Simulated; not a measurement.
# CsZn4As3, PBE: a self-consistent calculation at fixed positions

Program: an electronic-structure code (development build), plane waves with its own PAW datasets. The cell is a slab in vacuum. It was generated, and needn't be a real material.

## Input

Lengths are in Å, energies in eV and positions fractional. Keys for the starting density, mixing and convergence are left out.

```yaml
crystal:
  lattice:
    - [5.925388, 0.0, 0.0]
    - [0.277994, -10.468828, 0.0]
    - [0.0, 0.0, 18.14269758]
  atoms:
    - { symbol: Cs, position: [0.114846, 0.503828, 0.45723344] }
    - { symbol: Zn, position: [0.878936, 0.16163, 0.54304865] }
    - { symbol: Zn, position: [0.383984, 0.148182, 0.54366428] }
    - { symbol: Zn, position: [0.879528, 0.844246, 0.5420504] }
    - { symbol: Zn, position: [0.379352, 0.843579, 0.54285823] }
    - { symbol: As, position: [0.627661, 0.284949, 0.46057533] }
    - { symbol: As, position: [0.633993, 0.722951, 0.45633572] }
    - { symbol: As, position: [0.12414, 0.00544, 0.45641733] }
kpoints:
  mp_grid: { grid: [3, 2, 1], shift: [0.0, 0.5, 0.0] }
magnetization:
  spin_polarized: false
scf:
  occupations: { method: fermi_dirac }
hamiltonian:
  pseudopotentials: { kind: paw }
  xc: pbe
basis:
  ecutwfc: 420
efield:
  axis: 3
  dipole_correction: true
  amplitude: -0.148
```

## Result

- Free energy: -33511.6705 eV per cell, -4188.9588 eV per atom (its zero depends on the PAW datasets)
- Energy extrapolated to zero smearing: -33511.5748 eV per cell
- Valence electrons: 102
- k-points at the start of the run: 3
- Spin: not polarised

Electrons near each atom are the smooth valence density's integral over a sphere (radii in Å: Cs 1.40, Zn 1.40, As 1.40). The spheres may overlap, only waves up to 11 Å⁻¹ are summed, and the values aren't ionic charges.

| Atom | Electrons |
|---|---|
| Cs 1 | 6.69 |
| Zn 2 | 11.03 |
| Zn 3 | 10.99 |
| Zn 4 | 10.99 |
| Zn 5 | 11.00 |
| As 6 | 13.84 |
| As 7 | 13.85 |
| As 8 | 13.74 |

Long-wave Fourier components of the smooth valence density, as its integral over the cell times exp(-iG·r), in electrons:

| h k l | d, Å | Re | Im |
|---|---|---|---|
| 0 0 1 | 18.143 | -97.0 | -1.31 |
| 0 1 0 | 10.469 | 26.7 | -0.05 |
| 0 0 2 | 9.071 | 82.9 | 2.21 |
| 0 1 1 | 9.068 | -25.1 | 6.41 |
| 0 1 -1 | 9.068 | -25.9 | -6.17 |
| 0 1 2 | 6.856 | 21.5 | -11.9 |
| 0 1 -2 | 6.856 | 22.8 | 11.3 |
| 0 0 3 | 6.048 | -62.8 | -2.42 |
| 1 0 0 | 5.923 | -4.32 | 6.41 |
| 1 0 1 | 5.631 | 5.63 | -5.45 |
| 1 0 -1 | 5.631 | 2.76 | -6.99 |
| 0 1 3 | 5.237 | -16.4 | 15.7 |
| 0 1 -3 | 5.237 | -17.8 | -14.7 |
| 0 2 0 | 5.234 | -20.7 | -0.02 |

This state isn't known to be the ground state.
